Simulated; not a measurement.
# N8W6, LDA: a self-consistent calculation at fixed positions

Program: an electronic-structure code (development build), plane waves with its own PAW datasets. The cell is a slab in vacuum. It was generated, and needn't be a real material.

## Input

Lengths are in Å, energies in eV and positions fractional. Keys for the starting density, mixing and convergence are left out.

```yaml
crystal:
  lattice:
    - [4.030318, 0.0, 0.0]
    - [0.038584, -3.925389, 0.0]
    - [0.0, 0.0, 20.94969491]
  atoms:
    - { symbol: "N", position: [0.494057, 0.490644, 0.45289608] }
    - { symbol: "N", position: [0.490742, 0.487591, 0.6416924] }
    - { symbol: "N", position: [0.005578, 0.999745, 0.45376396] }
    - { symbol: "N", position: [0.996561, 0.996561, 0.64264267] }
    - { symbol: "N", position: [0.00519, 0.49555, 0.35775499] }
    - { symbol: "N", position: [0.004479, 0.501373, 0.54754726] }
    - { symbol: "N", position: [0.509837, 0.005047, 0.35729284] }
    - { symbol: "N", position: [0.497342, 0.983708, 0.54673939] }
    - { symbol: W, position: [0.994369, 0.50204, 0.45199776] }
    - { symbol: W, position: [0.008707, 0.485143, 0.64143804] }
    - { symbol: W, position: [0.493717, 0.500402, 0.35938416] }
    - { symbol: W, position: [0.496938, 0.47602, 0.54784461] }
    - { symbol: W, position: [0.49663, 0.000889, 0.45307432] }
    - { symbol: W, position: [0.497347, 0.985207, 0.64270716] }
kpoints:
  mp_grid: { grid: [5, 5, 1], shift: [0.0, 0.0, 0.0] }
magnetization:
  spin_polarized: false
scf:
  occupations: { method: fermi_dirac }
hamiltonian:
  pseudopotentials: { kind: paw }
  xc: lda
basis:
  ecutwfc: 420
efield:
  axis: 3
  dipole_correction: true
```

## Result

- Free energy: -63768.0228 eV per cell, -4554.8588 eV per atom (its zero depends on the PAW datasets)
- Energy extrapolated to zero smearing: -63767.9529 eV per cell
- Valence electrons: 124
- k-points at the start of the run: 13
- Spin: not polarised

Electrons near each atom are the smooth valence density's integral over a sphere (radii in Å: N 1.02, W 1.40). The spheres may overlap, only waves up to 11 Å⁻¹ are summed, and the values aren't ionic charges.

| Atom | Electrons |
|---|---|
| N 1 | 5.71 |
| N 2 | 5.53 |
| N 3 | 5.32 |
| N 4 | 5.29 |
| N 5 | 5.03 |
| N 6 | 5.26 |
| N 7 | 5.08 |
| N 8 | 5.33 |
| W 9 | 13.91 |
| W 10 | 13.59 |
| W 11 | 13.39 |
| W 12 | 13.97 |
| W 13 | 13.97 |
| W 14 | 13.53 |

Long-wave Fourier components of the smooth valence density, as its integral over the cell times exp(-iG·r), in electrons:

| h k l | d, Å | Re | Im |
|---|---|---|---|
| 0 0 1 | 20.950 | -96.9 | 6.78 |
| 0 0 2 | 10.475 | 36.3 | -5.48 |
| 0 0 3 | 6.983 | 14.7 | -4.15 |
| 0 0 4 | 5.237 | -27.5 | 14.9 |
| 0 0 5 | 4.190 | 7.94 | -19.1 |
| 1 0 0 | 4.030 | -18.7 | -1.61 |
| 1 0 1 | 3.958 | 15.3 | 5.39 |
| 1 0 -1 | 3.958 | 14.2 | -3.03 |
| 0 1 0 | 3.925 | -18.2 | -1.57 |
| 0 1 1 | 3.858 | 14.7 | 5.70 |
| 0 1 -1 | 3.858 | 14.2 | -3.00 |
| 1 0 2 | 3.761 | -6.38 | -3.79 |
| 1 0 -2 | 3.761 | -5.07 | 3.35 |
| 0 1 2 | 3.676 | -6.13 | -4.47 |

This state isn't known to be the ground state.
